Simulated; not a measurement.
# Tl2Br2, PBE: a self-consistent calculation at fixed positions

Program: an electronic-structure code (development build), plane waves with its own PAW datasets. The cell is strained, with displaced atoms. It was generated, and needn't be a real material.

## Input

Lengths are in Å, energies in eV and positions fractional. Keys for the starting density, mixing and convergence are left out.

```yaml
crystal:
  lattice:
    - [4.025536, -0.070975, -4.019954]
    - [-0.05126, 3.981821, 0.019716]
    - [4.052008, -0.031544, 4.046426]
  atoms:
    - { symbol: Tl, position: [0.079137, 0.028963, 0.001309] }
    - { symbol: Tl, position: [0.658371, 0.873704, 0.521871] }
    - { symbol: Br, position: [0.013615, 0.466253, 0.452307] }
    - { symbol: Br, position: [0.489374, 0.505292, 0.060763] }
kpoints:
  mp_grid: { grid: [3, 5, 3], shift: [0.0, 0.0, 0.0] }
magnetization:
  spin_polarized: false
scf:
  occupations: { method: cold, width: 0.2056 }
  lower_state_search: "off"
hamiltonian:
  pseudopotentials: { kind: paw }
  xc: pbe
basis:
  ecutwfc: 420
```

## Result

- Free energy: -28457.4107 eV per cell, -7114.3527 eV per atom (its zero depends on the PAW datasets)
- Energy extrapolated to zero smearing: -28457.4107 eV per cell
- Valence electrons: 40
- k-points at the start of the run: 23
- Spin: not polarised

Electrons near each atom are the smooth valence density's integral over a sphere (radii in Å: Tl 1.40, Br 1.40). The spheres may overlap, only waves up to 11 Å⁻¹ are summed, and the values aren't ionic charges.

| Atom | Electrons |
|---|---|
| Tl 1 | 11.15 |
| Tl 2 | 11.23 |
| Br 3 | 6.12 |
| Br 4 | 6.05 |

Long-wave Fourier components of the smooth valence density, as its integral over the cell times exp(-iG·r), in electrons:

| h k l | d, Å | Re | Im |
|---|---|---|---|
| 0 0 1 | 5.726 | -0.05 | -2.32 |
| 1 0 0 | 5.688 | 3.42 | 2.99 |
| 1 0 1 | 4.038 | 3.15 | -11.9 |
| 1 0 -1 | 4.033 | 5.72 | -11.1 |
| 0 1 0 | 3.981 | 6.34 | 3.91 |
| 1 -1 0 | 3.300 | 8.90 | 6.40 |
| 0 1 -1 | 3.286 | 3.10 | -8.83 |
| 0 1 1 | 3.252 | 1.25 | -2.95 |
| 1 1 0 | 3.224 | -1.46 | -3.43 |
| 1 -1 1 | 2.872 | 9.17 | -8.97 |
| 0 0 2 | 2.863 | 17.0 | -2.23 |
| 1 -1 -1 | 2.847 | 10.2 | -8.73 |
| 2 0 0 | 2.844 | 6.08 | -11.5 |
| 1 1 -1 | 2.819 | 16.4 | -3.81 |

This state isn't known to be the ground state.
